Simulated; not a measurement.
# HgO2Rb2, BLYP: a self-consistent calculation at fixed positions

Program: an electronic-structure code (development build), plane waves with its own PAW datasets. The cell is a known structure type with other elements put in, at an estimated volume, with no exact symmetry. It was generated, and needn't be a real material.

## Input

Lengths are in Å, energies in eV and positions fractional. Keys for the starting density, mixing and convergence are left out.

```yaml
crystal:
  lattice:
    - [0.00977864, 3.96840006, 0.03413074]
    - [4.00312558, 0.00977864, -0.02464899]
    - [2.0488508, 1.93038187, -6.98419841]
  atoms:
    - { symbol: Hg, position: [0.056605, 0.01248, 0.98586] }
    - { symbol: O, position: [0.197383, 0.095134, 0.721206] }
    - { symbol: O, position: [0.771321, 0.85873, 0.270673] }
    - { symbol: Rb, position: [0.306019, 0.314627, 0.363422] }
    - { symbol: Rb, position: [0.697568, 0.639886, 0.674885] }
kpoints:
  mp_grid: { grid: [5, 5, 3], shift: [0.5, 0.5, 0.0] }
magnetization:
  spin_polarized: false
scf:
  occupations: { method: fermi_dirac }
  lower_state_search: "off"
hamiltonian:
  pseudopotentials: { kind: paw }
  xc: blyp
basis:
  ecutwfc: 420
```

## Result

- Free energy: -21538.5547 eV per cell, -4307.7109 eV per atom (its zero depends on the PAW datasets)
- Energy extrapolated to zero smearing: -21538.5547 eV per cell
- Valence electrons: 50
- k-points at the start of the run: 38
- Spin: not polarised

Electrons near each atom are the smooth valence density's integral over a sphere (radii in Å: Hg 1.40, O 0.95, Rb 1.40). The spheres may overlap, only waves up to 11 Å⁻¹ are summed, and the values aren't ionic charges.

| Atom | Electrons |
|---|---|
| Hg 1 | 18.93 |
| O 2 | 5.71 |
| O 3 | 5.55 |
| Rb 4 | 7.54 |
| Rb 5 | 7.52 |

Long-wave Fourier components of the smooth valence density, as the integral over the cell of the density times exp(-iG·r), in electrons:

| h k l | d, Å | Re | Im |
|---|---|---|---|
| 0 0 1 | 6.988 | 7.77 | 2.48 |
| 0 1 1 | 3.861 | 15.9 | 1.03 |
| 0 1 0 | 3.836 | 16.6 | -0.88 |
| 1 0 0 | 3.834 | 12.5 | -4.85 |
| 1 0 1 | 3.800 | 17.2 | -1.84 |
| 0 0 2 | 3.494 | 0.39 | 2.85 |
| 0 1 2 | 3.055 | 12.8 | -1.23 |
| 1 0 -1 | 3.046 | 10.4 | -5.20 |
| 0 1 -1 | 3.018 | 13.4 | -0.73 |
| 1 0 2 | 2.996 | 15.7 | -4.97 |
| 1 1 1 | 2.825 | 26.6 | -1.77 |
| 1 -1 0 | 2.811 | 25.8 | -4.71 |
| 1 -1 -1 | 2.627 | -0.31 | -3.39 |
| 1 1 0 | 2.622 | 1.71 | -6.18 |

This state isn't known to be the ground state.
